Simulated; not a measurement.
# Co3TbB2, PBE +U: a self-consistent calculation at fixed positions

Program: an electronic-structure code (development build), plane waves with its own PAW datasets. The cell is a known structure type with other elements put in, at an estimated volume. It was generated, and needn't be a real material.

## Input

Lengths are in Å, energies in eV and positions fractional. Keys for the starting density, mixing and convergence are left out.

```yaml
crystal:
  lattice:
    - [2.55329692, 4.42243528, 0.0]
    - [-2.55329692, 4.42243528, 0.0]
    - [0.0, 0.0, 3.06840475]
  atoms:
    - { symbol: Co, position: [0.5, 0.5, 0.5], spin: 3.0 }
    - { symbol: Co, position: [0.5, 0.0, 0.5], spin: 3.0 }
    - { symbol: Co, position: [0.0, 0.5, 0.5], spin: 3.0 }
    - { symbol: Tb, position: [0.0, 0.0, 0.0], spin: 6.0 }
    - { symbol: B, position: [0.3333, 0.3334, 0.0] }
    - { symbol: B, position: [0.6666, 0.6667, 0.0] }
kpoints:
  mp_grid: { grid: [4, 4, 6], shift: [0.0, 0.0, 0.0] }
magnetization:
  spin_polarized: true
scf:
  occupations: { method: fermi_dirac, width: 0.0619 }
hamiltonian:
  pseudopotentials: { kind: paw }
  xc: pbe
  hubbard:
    projectors: all-electron-ortho-atomic
    sites:
      - { species: Co, l: d, u_eff: 5.14 }
      - { species: Tb, l: f, u_eff: 5.91 }
basis:
  ecutwfc: 420
```

## Result

- Free energy: -25625.9338 eV per cell, -4270.9890 eV per atom (its zero depends on the PAW datasets)
- Energy extrapolated to zero smearing: -25625.9227 eV per cell
- Valence electrons: 76
- k-points at the start of the run: 52 (the crystal's symmetry wasn't imposed)
- Spin: collinear
- Total spin moment of the cell: about 5.3 μB

Electrons near each atom are the smooth valence density's integral over a sphere (radii in Å: Co 1.39, Tb 1.40, B 1.15). The spheres may overlap, only waves up to 11 Å⁻¹ are summed, and the values aren't ionic charges. The spin moments are the program's own, from other spheres that don't overlap.

| Atom | Electrons | Spin moment, μB |
|---|---|---|
| Co 1 | 17.10 | 1.61 |
| Co 2 | 17.12 | -1.50 |
| Co 3 | 17.12 | -1.50 |
| Tb 4 | 16.82 | 6.21 |
| B 5 | 2.87 | 0.04 |
| B 6 | 2.87 | 0.04 |

Long-wave Fourier components of the smooth valence density, as its integral over the cell times exp(-iG·r), in electrons:

| h k l | d, Å | Re | Im |
|---|---|---|---|
| 0 1 0 | 4.422 | -2.12 | 0.00 |
| 1 0 0 | 4.422 | -2.12 | 0.00 |
| 1 1 0 | 4.422 | -2.14 | 0.00 |
| 0 0 1 | 3.068 | -23.6 | 0.00 |
| 1 -1 0 | 2.553 | 0.40 | 0.00 |
| 1 2 0 | 2.553 | 0.39 | 0.00 |
| 2 1 0 | 2.553 | 0.39 | 0.00 |
| 0 1 1 | 2.521 | 20.2 | 0.00 |
| 0 1 -1 | 2.521 | 20.2 | 0.00 |
| 1 0 1 | 2.521 | 20.2 | 0.00 |
| 1 0 -1 | 2.521 | 20.2 | 0.00 |
| 1 1 1 | 2.521 | 20.3 | 0.00 |
| 1 1 -1 | 2.521 | 20.3 | 0.00 |
| 0 2 0 | 2.211 | 39.0 | 0.00 |

This state isn't known to be the ground state. An open f shell has many self-consistent states, and a run often ends in a higher one.
